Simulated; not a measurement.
# S4Li2Ti2, r2SCAN +U: a self-consistent calculation at fixed positions

Program: an electronic-structure code (development build), plane waves with its own PAW datasets. The cell is a known structure type with other elements put in, at an estimated volume. It was generated, and needn't be a real material. It carries a charge of -2 e.

## Input

Lengths are in Å, energies in eV and positions fractional. Keys for the starting density, mixing and convergence are left out.

```yaml
crystal:
  lattice:
    - [1.67479335, 2.90082663, 0.0]
    - [5.02437806, -2.90082663, 0.0]
    - [-1.67479236, 0.96694254, 6.22520025]
  atoms:
    - { symbol: S, position: [0.0, 0.264, 0.792] }
    - { symbol: S, position: [0.5, 0.764, 0.792] }
    - { symbol: S, position: [0.0, 0.736, 0.208] }
    - { symbol: S, position: [0.5, 0.236, 0.208] }
    - { symbol: Li, position: [0.0, 0.5, 0.5] }
    - { symbol: Li, position: [0.5, 0.0, 0.5] }
    - { symbol: Ti, position: [0.0, 0.0, 0.0] }
    - { symbol: Ti, position: [0.5, 0.5, 0.0] }
kpoints:
  mp_grid: { grid: [5, 3, 3], shift: [0.0, 0.0, 0.0] }
magnetization:
  spin_polarized: true
scf:
  occupations: { method: tetrahedron }
hamiltonian:
  pseudopotentials: { kind: paw }
  xc: r2scan
  hubbard:
    projectors: all-electron-ortho-atomic
    sites: [{ species: Ti, l: d, u_eff: 5.24 }]
total_charge: -2
basis:
  ecutwfc: 500
```

## Result

- Free energy: -9025.7439 eV per cell, -1128.2180 eV per atom (its zero depends on the PAW datasets)
- Valence electrons: 56
- k-points at the start of the run: 23 (the crystal's symmetry wasn't imposed)
- Spin: collinear
- Total spin moment of the cell: about 0.0 μB

Electrons near each atom are the smooth valence density's integral over a sphere (radii in Å: S 1.32, Li 1.40, Ti 1.40). The spheres may overlap, only waves up to 11 Å⁻¹ are summed, and the values aren't ionic charges. The spin moments are the program's own, from other spheres that don't overlap.

| Atom | Electrons | Spin moment, μB |
|---|---|---|
| S 1 | 5.88 | 0.00 |
| S 2 | 5.88 | 0.00 |
| S 3 | 5.88 | 0.00 |
| S 4 | 5.88 | 0.00 |
| Li 5 | 2.74 | 0.01 |
| Li 6 | 2.74 | -0.01 |
| Ti 7 | 11.78 | -1.36 |
| Ti 8 | 11.78 | 1.36 |

Long-wave Fourier components of the smooth valence density, as the integral over the cell of the density times exp(-iG·r), in electrons:

| h k l | d, Å | Re | Im |
|---|---|---|---|
| 0 0 1 | 6.225 | 21.2 | 0.00 |
| 0 0 2 | 3.113 | 8.78 | 0.00 |
| 1 1 0 | 2.866 | 9.85 | 0.00 |
| 1 -1 0 | 2.866 | 9.85 | 0.00 |
| 0 2 -1 | 2.866 | 9.78 | 0.00 |
| 1 -1 1 | 2.770 | 8.00 | 0.00 |
| 1 1 -1 | 2.770 | 8.00 | 0.00 |
| 0 2 0 | 2.770 | 7.96 | 0.00 |
| 1 1 1 | 2.464 | 22.6 | 0.00 |
| 1 -1 -1 | 2.464 | 22.6 | 0.00 |
| 0 2 -2 | 2.464 | 22.4 | 0.00 |
| 1 -1 2 | 2.291 | 6.02 | 0.00 |
| 1 1 -2 | 2.291 | 6.02 | 0.00 |
| 0 2 1 | 2.291 | 6.00 | 0.00 |

This state isn't known to be the ground state.
